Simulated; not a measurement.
# Te, PBE: a self-consistent calculation at fixed positions

Program: an electronic-structure code (development build), plane waves with its own PAW datasets. The cell is a known structure type with other elements put in, at an estimated volume. It was generated, and needn't be a real material.

## Input

Lengths are in Å, energies in eV and positions fractional. Keys for the starting density, mixing and convergence are left out.

```yaml
crystal:
  lattice:
    - [-2.073157, 2.073157, 2.073157]
    - [2.073157, -2.073157, 2.073157]
    - [2.073157, 2.073157, -2.073157]
  atoms:
    - { symbol: Te, position: [0.0, 0.0, 0.0] }
kpoints:
  mp_grid: { grid: [6, 6, 6], shift: [0.5, 0.5, 0.5] }
magnetization:
  spin_polarized: false
scf:
  occupations: { method: gaussian, width: 0.0748 }
  lower_state_search: "off"
hamiltonian:
  pseudopotentials: { kind: paw }
  xc: pbe
basis:
  ecutwfc: 420
```

## Result

- Free energy: -6979.4597 eV per cell, -6979.4597 eV per atom (its zero depends on the PAW datasets)
- Energy extrapolated to zero smearing: -6979.4543 eV per cell
- Valence electrons: 16
- k-points at the start of the run: 14
- Spin: not polarised

Electrons near each atom are the smooth valence density's integral over a sphere (radii in Å: Te 1.40). The spheres may overlap, only waves up to 11 Å⁻¹ are summed, and the values aren't ionic charges.

| Atom | Electrons |
|---|---|
| Te 1 | 13.80 |

Long-wave Fourier components of the smooth valence density, as its integral over the cell times exp(-iG·r), in electrons:

| h k l | d, Å | Re | Im |
|---|---|---|---|
| 0 0 1 | 2.932 | 9.11 | 0.00 |
| 0 1 0 | 2.932 | 9.11 | 0.00 |
| 0 1 -1 | 2.932 | 9.11 | 0.00 |
| 1 0 0 | 2.932 | 9.11 | 0.00 |
| 1 0 -1 | 2.932 | 9.11 | 0.00 |
| 1 -1 0 | 2.932 | 9.11 | 0.00 |
| 1 1 -1 | 2.073 | 6.25 | 0.00 |
| 1 -1 1 | 2.073 | 6.25 | 0.00 |
| 1 -1 -1 | 2.073 | 6.25 | 0.00 |
| 0 1 1 | 1.693 | 4.74 | 0.00 |
| 0 1 -2 | 1.693 | 4.74 | 0.00 |
| 0 2 -1 | 1.693 | 4.74 | 0.00 |
| 1 0 1 | 1.693 | 4.74 | 0.00 |
| 1 0 -2 | 1.693 | 4.74 | 0.00 |

This state isn't known to be the ground state.
